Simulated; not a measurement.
# Sb3Y, r2SCAN with spin-orbit coupling: a self-consistent calculation at fixed positions

Program: an electronic-structure code (development build), plane waves with its own PAW datasets. The cell is a known structure type with other elements put in, at an estimated volume. It was generated, and needn't be a real material.

## Input

Lengths are in Å, energies in eV and positions fractional. Keys for the starting density, mixing and convergence are left out.

```yaml
crystal:
  lattice:
    - [4.801653, 0.0, 0.0]
    - [0.0, 4.801653, 0.0]
    - [0.0, 0.0, 4.801653]
  atoms:
    - { symbol: Sb, position: [0.0, 0.5, 0.5] }
    - { symbol: Sb, position: [0.5, 0.0, 0.5] }
    - { symbol: Sb, position: [0.5, 0.5, 0.0] }
    - { symbol: "Y", position: [0.0, 0.0, 0.0] }
kpoints:
  mp_grid: { grid: [4, 4, 4], shift: [0.5, 0.5, 0.5] }
magnetization:
  noncollinear: true
  spin_orbit: true
scf:
  occupations: { method: cold, width: 0.0859 }
hamiltonian:
  pseudopotentials: { kind: paw_fr }
  xc: r2scan
basis:
  ecutwfc: 500
```

## Result

- Free energy: -23321.6719 eV per cell, -5830.4180 eV per atom (its zero depends on the PAW datasets)
- Energy extrapolated to zero smearing: -23321.6719 eV per cell
- Valence electrons: 56
- k-points at the start of the run: 4
- Spin: spinor wavefunctions, with every site's spin moment under 0.01 μB

Electrons near each atom are the smooth valence density's integral over a sphere (radii in Å: Sb 1.40, Y 1.40). The spheres may overlap, only waves up to 11 Å⁻¹ are summed, and the values aren't ionic charges.

| Atom | Electrons |
|---|---|
| Sb 1 | 13.04 |
| Sb 2 | 13.04 |
| Sb 3 | 13.04 |
| Y 4 | 8.71 |

Long-wave Fourier components of the smooth valence density, as its integral over the cell times exp(-iG·r), in electrons:

| h k l | d, Å | Re | Im |
|---|---|---|---|
| 0 0 1 | 4.802 | -4.11 | 0.00 |
| 0 1 0 | 4.802 | -4.11 | 0.00 |
| 1 0 0 | 4.802 | -4.11 | 0.00 |
| 0 1 1 | 3.395 | -3.97 | 0.00 |
| 0 1 -1 | 3.395 | -3.97 | 0.00 |
| 1 0 1 | 3.395 | -3.97 | 0.00 |
| 1 0 -1 | 3.395 | -3.97 | 0.00 |
| 1 1 0 | 3.395 | -3.97 | 0.00 |
| 1 -1 0 | 3.395 | -3.97 | 0.00 |
| 1 1 1 | 2.772 | 29.5 | 0.00 |
| 1 1 -1 | 2.772 | 29.5 | 0.00 |
| 1 -1 1 | 2.772 | 29.5 | 0.00 |
| 1 -1 -1 | 2.772 | 29.5 | 0.00 |
| 0 0 2 | 2.401 | 25.3 | 0.00 |

This state isn't known to be the ground state.
